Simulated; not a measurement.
# Ir4Sn4, PBE: a self-consistent calculation at fixed positions

Program: an electronic-structure code (development build), plane waves with its own PAW datasets. The cell is a known structure type with other elements put in, then strained and with its atoms displaced. It was generated, and needn't be a real material.

## Input

Lengths are in Å, energies in eV and positions fractional. Keys for the starting density, mixing and convergence are left out.

```yaml
crystal:
  lattice:
    - [7.0784, -0.002403, -0.05742]
    - [-0.002147, 6.266611, -0.02919]
    - [-0.031905, -0.018156, 3.755885]
  atoms:
    - { symbol: Ir, position: [0.168074, 0.044511, 0.286025] }
    - { symbol: Ir, position: [0.799175, 0.959588, 0.756857] }
    - { symbol: Ir, position: [0.71634, 0.517477, 0.804839] }
    - { symbol: Ir, position: [0.26969, 0.458829, 0.256664] }
    - { symbol: Sn, position: [0.557564, 0.175198, 0.252814] }
    - { symbol: Sn, position: [0.392565, 0.780292, 0.756175] }
    - { symbol: Sn, position: [0.080289, 0.346881, 0.74461] }
    - { symbol: Sn, position: [0.901616, 0.681064, 0.237293] }
kpoints:
  mp_grid: { grid: [3, 3, 5], shift: [0.5, 0.5, 0.0] }
magnetization:
  spin_polarized: false
scf:
  occupations: { method: fermi_dirac }
  lower_state_search: "off"
hamiltonian:
  pseudopotentials: { kind: paw }
  xc: pbe
basis:
  ecutwfc: 420
```

## Result

- Free energy: -71835.7326 eV per cell, -8979.4666 eV per atom (its zero depends on the PAW datasets)
- Energy extrapolated to zero smearing: -71835.6508 eV per cell
- Valence electrons: 124
- k-points at the start of the run: 23
- Spin: not polarised

Electrons near each atom are the smooth valence density's integral over a sphere (radii in Å: Ir 1.40, Sn 1.40). The spheres may overlap, only waves up to 11 Å⁻¹ are summed, and the values aren't ionic charges.

| Atom | Electrons |
|---|---|
| Ir 1 | 15.82 |
| Ir 2 | 15.80 |
| Ir 3 | 16.06 |
| Ir 4 | 16.21 |
| Sn 5 | 12.20 |
| Sn 6 | 12.16 |
| Sn 7 | 12.70 |
| Sn 8 | 12.67 |

Long-wave Fourier components of the smooth valence density, as its integral over the cell times exp(-iG·r), in electrons:

| h k l | d, Å | Re | Im |
|---|---|---|---|
| 1 0 0 | 7.078 | 6.82 | -1.10 |
| 0 1 0 | 6.266 | -4.69 | -0.42 |
| 1 -1 0 | 4.694 | 10.8 | 1.54 |
| 1 1 0 | 4.690 | -11.9 | 2.04 |
| 0 0 1 | 3.755 | 2.03 | -0.42 |
| 2 0 0 | 3.539 | -20.2 | -1.28 |
| 1 0 -1 | 3.340 | 21.0 | 7.82 |
| 1 0 1 | 3.295 | -23.9 | 6.16 |
| 0 1 -1 | 3.235 | 5.50 | 5.55 |
| 0 1 1 | 3.208 | -15.8 | -0.28 |
| 0 2 0 | 3.133 | 15.9 | 0.24 |
| 2 -1 0 | 3.083 | 33.8 | 2.84 |
| 2 1 0 | 3.080 | -23.3 | -5.23 |
| 1 1 -1 | 2.958 | -22.6 | -6.02 |

This state isn't known to be the ground state.
